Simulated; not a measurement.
# Mg7S8, PBE: a self-consistent calculation at fixed positions

Program: an electronic-structure code (development build), plane waves with its own PAW datasets. The cell is a crystal's, with a point defect. It was generated, and needn't be a real material.

## Input

Lengths are in Å, energies in eV and positions fractional. Keys for the starting density, mixing and convergence are left out.

```yaml
crystal:
  lattice:
    - [0.0, 5.19795024, 5.19795024]
    - [5.19795024, 0.0, 5.19795024]
    - [5.19795024, 5.19795024, 0.0]
  atoms:
    - { symbol: Mg, position: [0.0, 0.0, 0.5] }
    - { symbol: Mg, position: [0.0, 0.5, 0.0] }
    - { symbol: Mg, position: [0.0, 0.5, 0.5] }
    - { symbol: Mg, position: [0.5, 0.0, 0.0] }
    - { symbol: Mg, position: [0.5, 0.0, 0.5] }
    - { symbol: Mg, position: [0.5, 0.5, 0.0] }
    - { symbol: Mg, position: [0.5, 0.5, 0.5] }
    - { symbol: S, position: [0.25, 0.25, 0.25] }
    - { symbol: S, position: [0.25, 0.25, 0.75], spin: 0.3333 }
    - { symbol: S, position: [0.25, 0.75, 0.25], spin: 0.3333 }
    - { symbol: S, position: [0.25, 0.75, 0.75], spin: 0.3333 }
    - { symbol: S, position: [0.75, 0.25, 0.25], spin: 0.3333 }
    - { symbol: S, position: [0.75, 0.25, 0.75], spin: 0.3333 }
    - { symbol: S, position: [0.75, 0.75, 0.25], spin: 0.3333 }
    - { symbol: S, position: [0.75, 0.75, 0.75] }
kpoints:
  mp_grid: { grid: [3, 3, 3], shift: [0.0, 0.0, 0.0] }
magnetization:
  spin_polarized: true
scf:
  occupations: { method: fermi_dirac }
hamiltonian:
  pseudopotentials: { kind: paw }
  xc: pbe
basis:
  ecutwfc: 420
```

## Result

- Free energy: -20701.0604 eV per cell, -1380.0707 eV per atom (its zero depends on the PAW datasets)
- Energy extrapolated to zero smearing: -20700.9182 eV per cell
- Valence electrons: 118
- k-points at the start of the run: 4
- Spin: collinear, with every site's spin moment under 0.01 μB

Electrons near each atom are the smooth valence density's integral over a sphere (radii in Å: Mg 1.40, S 1.32). The spheres may overlap, only waves up to 11 Å⁻¹ are summed, and the values aren't ionic charges.

| Atom | Electrons |
|---|---|
| Mg 1 | 8.95 |
| Mg 2 | 8.95 |
| Mg 3 | 8.95 |
| Mg 4 | 8.95 |
| Mg 5 | 8.95 |
| Mg 6 | 8.95 |
| Mg 7 | 9.02 |
| S 8 | 5.46 |
| S 9 | 5.35 |
| S 10 | 5.35 |
| S 11 | 5.35 |
| S 12 | 5.35 |
| S 13 | 5.35 |
| S 14 | 5.35 |
| S 15 | 5.46 |

Long-wave Fourier components of the smooth valence density, as its integral over the cell times exp(-iG·r), in electrons:

| h k l | d, Å | Re | Im |
|---|---|---|---|
| 0 0 1 | 6.002 | -8.82 | 0.00 |
| 0 1 0 | 6.002 | -8.82 | 0.00 |
| 1 0 0 | 6.002 | -8.82 | 0.00 |
| 1 1 1 | 6.002 | -8.82 | 0.00 |
| 0 1 1 | 5.198 | -8.43 | 0.00 |
| 1 0 1 | 5.198 | -8.43 | 0.00 |
| 1 1 0 | 5.198 | -8.43 | 0.00 |
| 0 1 -1 | 3.675 | -7.54 | 0.00 |
| 1 0 -1 | 3.675 | -7.54 | 0.00 |
| 1 1 2 | 3.675 | -7.54 | 0.00 |
| 1 2 1 | 3.675 | -7.54 | 0.00 |
| 1 -1 0 | 3.675 | -7.54 | 0.00 |
| 2 1 1 | 3.675 | -7.54 | 0.00 |
| 0 1 2 | 3.135 | -7.15 | 0.00 |

This state isn't known to be the ground state.
